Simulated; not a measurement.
# Sm2As2, r2SCAN: a self-consistent calculation at fixed positions

Program: an electronic-structure code (development build), plane waves with its own PAW datasets. The cell is a known structure type with other elements put in, at an estimated volume. It was generated, and needn't be a real material.

## Input

Lengths are in Å, energies in eV and positions fractional. Keys for the starting density, mixing and convergence are left out.

```yaml
crystal:
  lattice:
    - [2.99319501, 2.99319501, 0.0]
    - [-2.99319501, 2.99319501, 0.0]
    - [0.0, 0.0, 5.98639003]
  atoms:
    - { symbol: Sm, position: [0.0, 0.0, 0.0], spin: 5.0 }
    - { symbol: Sm, position: [0.5, 0.5, 0.5], spin: -5.0 }
    - { symbol: As, position: [0.0, 0.0, 0.5] }
    - { symbol: As, position: [0.5, 0.5, 0.0] }
kpoints:
  mp_grid: { grid: [4, 4, 3], shift: [0.0, 0.0, 0.0] }
magnetization:
  spin_polarized: true
scf:
  occupations: { method: gaussian, width: 0.0216 }
hamiltonian:
  pseudopotentials: { kind: paw }
  xc: r2scan
basis:
  ecutwfc: 500
```

## Result

- Free energy: -26251.6010 eV per cell, -6562.9002 eV per atom (its zero depends on the PAW datasets)
- Energy extrapolated to zero smearing: -26251.5995 eV per cell
- Valence electrons: 62
- k-points at the start of the run: 26 (the crystal's symmetry wasn't imposed)
- Spin: collinear
- Total spin moment of the cell: about 0.0 μB

Electrons near each atom are the smooth valence density's integral over a sphere (radii in Å: Sm 1.40, As 1.40). The spheres may overlap, only waves up to 11 Å⁻¹ are summed, and the values aren't ionic charges. The spin moments are the program's own, from other spheres that don't overlap.

| Atom | Electrons | Spin moment, μB |
|---|---|---|
| Sm 1 | 13.62 | 5.31 |
| Sm 2 | 13.62 | -5.31 |
| As 3 | 14.24 | 0.07 |
| As 4 | 14.24 | -0.07 |

Long-wave Fourier components of the smooth valence density, as its integral over the cell times exp(-iG·r), in electrons:

| h k l | d, Å | Re | Im |
|---|---|---|---|
| 0 1 1 | 3.456 | -2.59 | 0.00 |
| 0 1 -1 | 3.456 | -2.59 | 0.00 |
| 1 0 1 | 3.456 | -2.59 | 0.00 |
| 1 0 -1 | 3.456 | -2.59 | 0.00 |
| 0 0 2 | 2.993 | 37.5 | 0.00 |
| 1 1 0 | 2.993 | 37.5 | 0.00 |
| 1 -1 0 | 2.993 | 37.5 | 0.00 |
| 1 1 2 | 2.116 | 26.3 | 0.00 |
| 1 1 -2 | 2.116 | 26.3 | 0.00 |
| 1 -1 2 | 2.116 | 26.3 | 0.00 |
| 1 -1 -2 | 2.116 | 26.3 | 0.00 |
| 0 2 0 | 2.116 | 26.3 | 0.00 |
| 2 0 0 | 2.116 | 26.3 | 0.00 |
| 0 1 3 | 1.805 | -4.22 | 0.00 |

This state isn't known to be the ground state. An open f shell has many self-consistent states, and a run often ends in a higher one.
